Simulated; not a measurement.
# Ce2S4Na2, PBE: a self-consistent calculation at fixed positions

Program: an electronic-structure code (development build), plane waves with its own PAW datasets. The cell is a known structure type with other elements put in, at an estimated volume. It was generated, and needn't be a real material.

## Input

Lengths are in Å, energies in eV and positions fractional. Keys for the starting density, mixing and convergence are left out.

```yaml
crystal:
  lattice:
    - [4.08693563, 0.0, 0.0]
    - [-4.08693463, 7.07878755, 0.0]
    - [0.0, -2.35959282, 6.76512403]
  atoms:
    - { symbol: Ce, position: [0.0, 0.0, 0.0] }
    - { symbol: Ce, position: [0.0, 0.5, 0.0] }
    - { symbol: S, position: [0.259, 0.259, 0.777] }
    - { symbol: S, position: [0.259, 0.759, 0.777] }
    - { symbol: S, position: [0.741, 0.241, 0.223] }
    - { symbol: S, position: [0.741, 0.741, 0.223] }
    - { symbol: Na, position: [0.5, 0.0, 0.5] }
    - { symbol: Na, position: [0.5, 0.5, 0.5] }
kpoints:
  mp_grid: { grid: [5, 3, 3], shift: [0.5, 0.0, 0.5] }
magnetization:
  spin_polarized: true
scf:
  occupations: { method: fermi_dirac }
hamiltonian:
  pseudopotentials: { kind: paw }
  xc: pbe
basis:
  ecutwfc: 420
```

## Result

- Free energy: -19746.4087 eV per cell, -2468.3011 eV per atom (its zero depends on the PAW datasets)
- Energy extrapolated to zero smearing: -19746.2239 eV per cell
- Valence electrons: 66
- k-points at the start of the run: 23
- Spin: collinear
- Total spin moment of the cell: about 2.0 μB

Electrons near each atom are the smooth valence density's integral over a sphere (radii in Å: Ce 1.40, S 1.32, Na 1.40). The spheres may overlap, only waves up to 11 Å⁻¹ are summed, and the values aren't ionic charges. The spin moments are the program's own, from other spheres that don't overlap.

| Atom | Electrons | Spin moment, μB |
|---|---|---|
| Ce 1 | 9.37 | 0.90 |
| Ce 2 | 9.37 | 0.90 |
| S 3 | 5.40 | -0.02 |
| S 4 | 5.40 | -0.02 |
| S 5 | 5.40 | -0.02 |
| S 6 | 5.40 | -0.02 |
| Na 7 | 8.21 | 0.00 |
| Na 8 | 8.21 | 0.00 |

Long-wave Fourier components of the smooth valence density, as its integral over the cell times exp(-iG·r), in electrons:

| h k l | d, Å | Re | Im |
|---|---|---|---|
| 0 0 1 | 6.765 | 6.31 | 0.00 |
| 0 2 -1 | 3.487 | -3.41 | 0.00 |
| 1 0 0 | 3.487 | -3.41 | 0.00 |
| 1 -2 0 | 3.487 | -3.41 | 0.00 |
| 0 0 2 | 3.383 | 12.8 | 0.00 |
| 0 2 0 | 3.342 | 12.0 | 0.00 |
| 1 0 -1 | 3.342 | 12.0 | 0.00 |
| 1 -2 1 | 3.342 | 12.0 | 0.00 |
| 0 2 -2 | 2.903 | 31.7 | 0.00 |
| 1 0 1 | 2.903 | 31.7 | 0.00 |
| 1 -2 -1 | 2.903 | 31.7 | 0.00 |
| 0 2 1 | 2.668 | -7.64 | 0.00 |
| 1 0 -2 | 2.668 | -7.64 | 0.00 |
| 1 -2 2 | 2.668 | -7.64 | 0.00 |

This state isn't known to be the ground state. An open f shell has many self-consistent states, and a run often ends in a higher one.
